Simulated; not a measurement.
# ErPt3, HSE06: a self-consistent calculation at fixed positions

Program: an electronic-structure code (development build), plane waves with its own PAW datasets. The cell is a known structure type with other elements put in, at an estimated volume. It was generated, and needn't be a real material.

## Input

Lengths are in Å, energies in eV and positions fractional. Keys for the starting density, mixing and convergence are left out.

```yaml
crystal:
  lattice:
    - [4.058366, 0.0, 0.0]
    - [0.0, 4.058366, 0.0]
    - [0.0, 0.0, 4.058366]
  atoms:
    - { symbol: Er, position: [0.0, 0.0, 0.0] }
    - { symbol: Pt, position: [0.0, 0.5, 0.5] }
    - { symbol: Pt, position: [0.5, 0.0, 0.5] }
    - { symbol: Pt, position: [0.5, 0.5, 0.0] }
kpoints:
  mp_grid: { grid: [3, 3, 3], shift: [0, 0, 0] }
magnetization:
  spin_polarized: false
scf:
  occupations: { method: fermi_dirac, width: 0.0108 }
hamiltonian:
  pseudopotentials: { kind: paw }
  xc: hse06
basis:
  ecutwfc: 420
```

## Result

The hybrid ran on the mesh above. Its free energy and density were then corrected to a 5×5×5 mesh, by adding the change that a PBE run showed between the two meshes.

- Free energy: -49662.4880 eV per cell, -12415.6220 eV per atom (its zero depends on the PAW datasets)
- Valence electrons: 76
- Spin: not polarised

Electrons near each atom are the smooth valence density's integral over a sphere (radii in Å: Er 1.40, Pt 1.40). The spheres may overlap, only waves up to 11 Å⁻¹ are summed, and the values aren't ionic charges.

| Atom | Electrons |
|---|---|
| Er 1 | 20.27 |
| Pt 2 | 17.07 |
| Pt 3 | 17.07 |
| Pt 4 | 17.07 |

Long-wave Fourier components of the smooth valence density, as its integral over the cell times exp(-iG·r), in electrons:

| h k l | d, Å | Re | Im |
|---|---|---|---|
| 0 0 1 | 4.058 | 3.56 | 0.00 |
| 0 1 0 | 4.058 | 3.56 | 0.00 |
| 1 0 0 | 4.058 | 3.56 | 0.00 |
| 0 1 1 | 2.870 | 3.68 | 0.00 |
| 0 1 -1 | 2.870 | 3.68 | 0.00 |
| 1 0 1 | 2.870 | 3.68 | 0.00 |
| 1 0 -1 | 2.870 | 3.69 | 0.00 |
| 1 1 0 | 2.870 | 3.68 | 0.00 |
| 1 -1 0 | 2.870 | 3.68 | 0.00 |
| 1 1 1 | 2.343 | 36.5 | 0.00 |
| 1 1 -1 | 2.343 | 36.5 | 0.00 |
| 1 -1 1 | 2.343 | 36.5 | 0.00 |
| 1 -1 -1 | 2.343 | 36.5 | 0.00 |
| 0 0 2 | 2.029 | 30.0 | 0.00 |

This state isn't known to be the ground state.
